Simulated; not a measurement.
# P2In2N2, a composed functional: a self-consistent calculation at fixed positions

Program: an electronic-structure code (development build), plane waves with its own PAW datasets. The cell is a known structure type with other elements put in, at an estimated volume. It was generated, and needn't be a real material.

## Input

Lengths are in Å, energies in eV and positions fractional. Keys for the starting density, mixing and convergence are left out.

```yaml
crystal:
  lattice:
    - [3.600914, 0.0, 0.0]
    - [0.0, 3.600914, 0.0]
    - [0.0, 0.0, 7.623448]
  atoms:
    - { symbol: P, position: [0.0, 0.5, 0.0839] }
    - { symbol: P, position: [0.5, 0.0, 0.9161] }
    - { symbol: In, position: [0.0, 0.5, 0.6503] }
    - { symbol: In, position: [0.5, 0.0, 0.3497] }
    - { symbol: "N", position: [0.0, 0.5, 0.33] }
    - { symbol: "N", position: [0.5, 0.0, 0.67] }
kpoints:
  mp_grid: { grid: [5, 5, 3], shift: [0.0, 0.0, 0.0] }
magnetization:
  spin_polarized: false
scf:
  occupations: { method: gaussian, width: 0.0267 }
  lower_state_search: "off"
hamiltonian:
  pseudopotentials: { kind: paw }
  xc: { exchange: { slater: 0.15, rpw86: 0.85 }, correlation: pbe }
basis:
  ecutwfc: 420
```

## Result

- Free energy: -13505.5990 eV per cell, -2250.9332 eV per atom (its zero depends on the PAW datasets)
- Energy extrapolated to zero smearing: -13505.5985 eV per cell
- Valence electrons: 46
- k-points at the start of the run: 12
- Spin: not polarised

Electrons near each atom are the smooth valence density's integral over a sphere (radii in Å: P 1.39, In 1.40, N 1.02). The spheres may overlap, only waves up to 11 Å⁻¹ are summed, and the values aren't ionic charges.

| Atom | Electrons |
|---|---|
| P 1 | 4.40 |
| P 2 | 4.40 |
| In 3 | 11.34 |
| In 4 | 11.34 |
| N 5 | 4.72 |
| N 6 | 4.72 |

Long-wave Fourier components of the smooth valence density, as its integral over the cell times exp(-iG·r), in electrons:

| h k l | d, Å | Re | Im |
|---|---|---|---|
| 0 0 1 | 7.623 | -10.9 | 0.00 |
| 0 0 2 | 3.812 | -7.17 | 0.00 |
| 0 1 1 | 3.256 | 0.00 | -4.76 |
| 0 1 -1 | 3.256 | 0.00 | 4.76 |
| 1 0 1 | 3.256 | 0.00 | 4.76 |
| 1 0 -1 | 3.256 | 0.00 | -4.76 |
| 0 1 2 | 2.618 | 0.00 | 9.52 |
| 0 1 -2 | 2.618 | 0.00 | -9.52 |
| 1 0 2 | 2.618 | 0.00 | -9.52 |
| 1 0 -2 | 2.618 | 0.00 | 9.52 |
| 1 1 0 | 2.546 | -20.7 | 0.00 |
| 1 -1 0 | 2.546 | -20.7 | 0.00 |
| 0 0 3 | 2.541 | 18.3 | 0.00 |
| 1 1 1 | 2.415 | 8.25 | 0.00 |

This state isn't known to be the ground state.
